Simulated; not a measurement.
# Cd2Sb2Ba2, a composed functional: a self-consistent calculation at fixed positions

Program: an electronic-structure code (development build), plane waves with its own PAW datasets. The cell is a known structure type with other elements put in, then strained and with its atoms displaced. It was generated, and needn't be a real material.

## Input

Lengths are in Å, energies in eV and positions fractional. Keys for the starting density, mixing and convergence are left out.

```yaml
crystal:
  lattice:
    - [2.44645, 4.26652, -0.040842]
    - [-2.418802, 4.250557, -0.02628]
    - [-0.027627, -0.073523, 9.295896]
  atoms:
    - { symbol: Cd, position: [0.993045, 0.01625, 0.989237] }
    - { symbol: Cd, position: [0.994758, 0.978586, 0.476916] }
    - { symbol: Sb, position: [0.372392, 0.312705, 0.738069] }
    - { symbol: Sb, position: [0.685749, 0.639608, 0.253845] }
    - { symbol: Ba, position: [0.346136, 0.341096, 0.274324] }
    - { symbol: Ba, position: [0.690174, 0.648762, 0.74267] }
kpoints:
  mp_grid: { grid: [4, 4, 2], shift: [0.5, 0.0, 0.5] }
magnetization:
  spin_polarized: false
scf:
  occupations: { method: gaussian, width: 0.0496 }
  lower_state_search: "off"
hamiltonian:
  pseudopotentials: { kind: paw }
  xc: { exchange: r2scan, correlation: pbe }
basis:
  ecutwfc: 500
```

## Result

- Free energy: -41458.9072 eV per cell, -6909.8179 eV per atom (its zero depends on the PAW datasets)
- Energy extrapolated to zero smearing: -41458.9072 eV per cell
- Valence electrons: 90
- k-points at the start of the run: 16
- Spin: not polarised

Electrons near each atom are the smooth valence density's integral over a sphere (radii in Å: Cd 1.40, Sb 1.40, Ba 1.40). The spheres may overlap, only waves up to 11 Å⁻¹ are summed, and the values aren't ionic charges.

| Atom | Electrons |
|---|---|
| Cd 1 | 18.57 |
| Cd 2 | 18.62 |
| Sb 3 | 13.34 |
| Sb 4 | 13.34 |
| Ba 5 | 7.63 |
| Ba 6 | 7.61 |

Long-wave Fourier components of the smooth valence density, as its integral over the cell times exp(-iG·r), in electrons:

| h k l | d, Å | Re | Im |
|---|---|---|---|
| 0 0 1 | 9.295 | -2.99 | -1.40 |
| 0 0 2 | 4.647 | -3.15 | 7.11 |
| 1 1 0 | 4.258 | 17.4 | 2.49 |
| 1 0 0 | 4.236 | 14.8 | 4.06 |
| 0 1 0 | 4.213 | 14.2 | -1.41 |
| 1 1 -1 | 3.894 | 11.4 | -3.23 |
| 1 0 -1 | 3.874 | -7.63 | 4.38 |
| 1 1 1 | 3.848 | -9.02 | -5.72 |
| 0 1 -1 | 3.841 | -9.22 | -3.92 |
| 1 0 1 | 3.836 | 10.2 | -2.53 |
| 0 1 1 | 3.833 | 11.6 | -1.35 |
| 1 1 -2 | 3.164 | 38.4 | -4.78 |
| 1 0 -2 | 3.151 | 40.8 | -7.53 |
| 0 1 -2 | 3.125 | 40.9 | -3.89 |

This state isn't known to be the ground state.
